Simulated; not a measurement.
# Sr2MnO3, PBE: a self-consistent calculation at fixed positions

Program: an electronic-structure code (development build), plane waves with its own PAW datasets. The cell is a crystal's, with a point defect. It was generated, and needn't be a real material.

## Input

Lengths are in Å, energies in eV and positions fractional. Keys for the starting density, mixing and convergence are left out.

```yaml
crystal:
  lattice:
    - [0.015901, 3.6652, -0.007527]
    - [3.825986, 0.015901, -0.027286]
    - [1.965962, 1.852969, -6.147862]
  atoms:
    - { symbol: Sr, position: [0.339439, 0.351579, 0.281258] }
    - { symbol: Sr, position: [0.649422, 0.688432, 0.704852] }
    - { symbol: Mn, position: [0.981702, 0.013227, 0.006622] }
    - { symbol: O, position: [0.483168, 0.021686, 0.001152] }
    - { symbol: O, position: [0.183954, 0.15119, 0.678309] }
    - { symbol: O, position: [0.837783, 0.825124, 0.339712] }
kpoints:
  mp_grid: { grid: [5, 5, 3], shift: [0.5, 0.0, 0.0] }
magnetization:
  spin_polarized: false
scf:
  occupations: { method: fermi_dirac }
  lower_state_search: "off"
hamiltonian:
  pseudopotentials: { kind: paw }
  xc: pbe
total_charge: 1
basis:
  ecutwfc: 420
```

## Result

- Free energy: -12705.0838 eV per cell, -2117.5140 eV per atom (its zero depends on the PAW datasets)
- Energy extrapolated to zero smearing: -12704.9724 eV per cell
- Valence electrons: 52
- k-points at the start of the run: 38
- Spin: not polarised

Electrons near each atom are the smooth valence density's integral over a sphere (radii in Å: Sr 1.40, Mn 1.40, O 0.95). The spheres may overlap, only waves up to 11 Å⁻¹ are summed, and the values aren't ionic charges.

| Atom | Electrons |
|---|---|
| Sr 1 | 8.09 |
| Sr 2 | 8.15 |
| Mn 3 | 15.17 |
| O 4 | 5.70 |
| O 5 | 5.56 |
| O 6 | 5.58 |

Long-wave Fourier components of the smooth valence density, as its integral over the cell times exp(-iG·r), in electrons:

| h k l | d, Å | Re | Im |
|---|---|---|---|
| 0 0 1 | 6.130 | 9.71 | -0.44 |
| 0 1 1 | 3.667 | 12.8 | -1.36 |
| 0 1 0 | 3.637 | 15.8 | -0.50 |
| 1 0 1 | 3.515 | 4.30 | -0.92 |
| 1 0 0 | 3.508 | 4.64 | 0.26 |
| 0 0 2 | 3.065 | 1.55 | -1.13 |
| 0 1 2 | 2.813 | 12.4 | -2.22 |
| 0 1 -1 | 2.773 | 13.5 | -3.43 |
| 1 0 2 | 2.734 | 4.59 | 2.33 |
| 1 0 -1 | 2.723 | 4.84 | 1.08 |
| 1 1 1 | 2.658 | 21.4 | -0.71 |
| 1 -1 0 | 2.635 | 21.1 | 0.96 |
| 1 1 2 | 2.450 | 1.48 | 0.09 |
| 1 -1 -1 | 2.427 | -0.22 | 1.39 |

This state isn't known to be the ground state.
